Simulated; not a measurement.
# Hg2Lu3, HSE06 with spin-orbit coupling: a self-consistent calculation at fixed positions

Program: an electronic-structure code (development build), plane waves with its own PAW datasets. The cell is a known structure type with other elements put in, then strained and with its atoms displaced. It was generated, and needn't be a real material.

## Input

Lengths are in Å, energies in eV and positions fractional. Keys for the starting density, mixing and convergence are left out.

```yaml
crystal:
  lattice:
    - [3.98716, -0.013281, 0.123164]
    - [-2.005082, 3.39216, -0.082912]
    - [-1.71195, 1.078061, 9.183083]
  atoms:
    - { symbol: Hg, position: [0.382938, 0.560501, 0.191084] }
    - { symbol: Hg, position: [0.620443, 0.417386, 0.791637] }
    - { symbol: Lu, position: [0.983286, 0.009461, 0.012181] }
    - { symbol: Lu, position: [0.222309, 0.787821, 0.640205] }
    - { symbol: Lu, position: [0.774787, 0.202919, 0.367615] }
kpoints:
  mp_grid: { grid: [3, 3, 1], shift: [0, 0, 0] }
magnetization:
  noncollinear: true
  spin_orbit: true
scf:
  occupations: { method: fermi_dirac }
hamiltonian:
  pseudopotentials: { kind: paw_fr }
  xc: hse06
basis:
  ecutwfc: 420
```

## Result

The hybrid ran on the mesh above. Its free energy and density were then corrected to a 5×5×2 mesh, by adding the change that a PBE run showed between the two meshes.

- Free energy: -71864.2051 eV per cell, -14372.8410 eV per atom (its zero depends on the PAW datasets)
- Valence electrons: 115
- k-points at the start of the run: 5
- Spin: spinor wavefunctions, with every site's spin moment under 0.01 μB

Electrons near each atom are the smooth valence density's integral over a sphere (radii in Å: Hg 1.40, Lu 1.40). The spheres may overlap, only waves up to 11 Å⁻¹ are summed, and the values aren't ionic charges.

| Atom | Electrons |
|---|---|
| Hg 1 | 19.02 |
| Hg 2 | 18.97 |
| Lu 3 | 22.85 |
| Lu 4 | 22.98 |
| Lu 5 | 22.86 |

Long-wave Fourier components of the smooth valence density, as its integral over the cell times exp(-iG·r), in electrons:

| h k l | d, Å | Re | Im |
|---|---|---|---|
| 0 0 1 | 9.238 | 4.30 | -0.41 |
| 0 0 2 | 4.619 | -11.4 | -5.75 |
| 1 0 0 | 3.417 | 4.02 | 2.19 |
| 1 -1 -1 | 3.390 | 6.96 | 7.32 |
| 1 -1 0 | 3.387 | -5.14 | 2.83 |
| 0 1 0 | 3.365 | 3.19 | -2.51 |
| 1 0 -1 | 3.287 | -1.75 | 1.49 |
| 0 1 1 | 3.279 | -11.1 | -2.14 |
| 1 0 1 | 3.127 | 17.4 | -0.84 |
| 0 0 3 | 3.079 | 25.8 | -9.49 |
| 0 1 -1 | 3.056 | 19.0 | 1.07 |
| 1 -1 -2 | 3.011 | 14.2 | 9.90 |
| 1 -1 1 | 3.005 | 73.1 | -0.52 |
| 0 1 2 | 2.873 | 70.0 | 0.10 |

This state isn't known to be the ground state.
